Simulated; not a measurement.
# Mo4As8, r2SCAN: a self-consistent calculation at fixed positions

Program: an electronic-structure code (development build), plane waves with its own PAW datasets. The cell is a slab in vacuum. It was generated, and needn't be a real material.

## Input

Lengths are in Å, energies in eV and positions fractional. Keys for the starting density, mixing and convergence are left out.

```yaml
crystal:
  lattice:
    - [5.037369, 0.0, 0.0]
    - [-1.557801, 7.21223, 0.0]
    - [0.0, 0.0, 18.240457]
  atoms:
    - { symbol: Mo, position: [0.236137, 0.800749, 0.138597] }
    - { symbol: Mo, position: [0.027961, 0.897318, 0.305217] }
    - { symbol: Mo, position: [0.602473, 0.311565, 0.018639] }
    - { symbol: Mo, position: [0.386983, 0.426869, 0.183614] }
    - { symbol: As, position: [0.230356, 0.989278, 0.027962] }
    - { symbol: As, position: [0.041725, 0.087335, 0.189872] }
    - { symbol: As, position: [0.573399, 0.126367, 0.14572] }
    - { symbol: As, position: [0.369038, 0.237893, 0.31084] }
    - { symbol: As, position: [0.674619, 0.676029, 0.095223] }
    - { symbol: As, position: [0.490788, 0.777951, 0.26268] }
    - { symbol: As, position: [0.136206, 0.426034, 0.062391] }
    - { symbol: As, position: [0.927767, 0.558552, 0.235349] }
kpoints:
  mp_grid: { grid: [4, 3, 1], shift: [0.5, 0.0, 0.0] }
magnetization:
  spin_polarized: false
scf:
  occupations: { method: fermi_dirac }
  lower_state_search: "off"
hamiltonian:
  pseudopotentials: { kind: paw }
  xc: r2scan
basis:
  ecutwfc: 500
```

## Result

- Free energy: -58780.1868 eV per cell, -4898.3489 eV per atom (its zero depends on the PAW datasets)
- Energy extrapolated to zero smearing: -58780.0131 eV per cell
- Valence electrons: 176
- k-points at the start of the run: 6
- Spin: not polarised

Electrons near each atom are the smooth valence density's integral over a sphere (radii in Å: Mo 1.40, As 1.40). The spheres may overlap, only waves up to 11 Å⁻¹ are summed, and the values aren't ionic charges.

| Atom | Electrons |
|---|---|
| Mo 1 | 12.63 |
| Mo 2 | 12.37 |
| Mo 3 | 12.30 |
| Mo 4 | 12.53 |
| As 5 | 13.94 |
| As 6 | 14.14 |
| As 7 | 14.10 |
| As 8 | 13.81 |
| As 9 | 13.95 |
| As 10 | 13.98 |
| As 11 | 13.98 |
| As 12 | 13.93 |

Long-wave Fourier components of the smooth valence density, as its integral over the cell times exp(-iG·r), in electrons:

| h k l | d, Å | Re | Im |
|---|---|---|---|
| 0 0 1 | 18.241 | 73.1 | -123 |
| 0 0 2 | 9.120 | -32.0 | -59.4 |
| 0 1 0 | 7.212 | 5.24 | -2.89 |
| 0 1 1 | 6.707 | 1.13 | -11.7 |
| 0 1 -1 | 6.707 | -9.67 | -2.20 |
| 0 0 3 | 6.080 | 0.93 | -0.60 |
| 0 1 2 | 5.657 | -3.28 | -6.77 |
| 0 1 -2 | 5.657 | -5.94 | -20.8 |
| 1 0 0 | 4.924 | -10.3 | -26.6 |
| 1 0 1 | 4.754 | -25.0 | -3.88 |
| 1 0 -1 | 4.754 | 10.0 | -13.0 |
| 0 1 3 | 4.649 | -1.72 | -4.28 |
| 0 1 -3 | 4.649 | 10.4 | -10.7 |
| 0 0 4 | 4.560 | 14.8 | -23.5 |

This state isn't known to be the ground state.
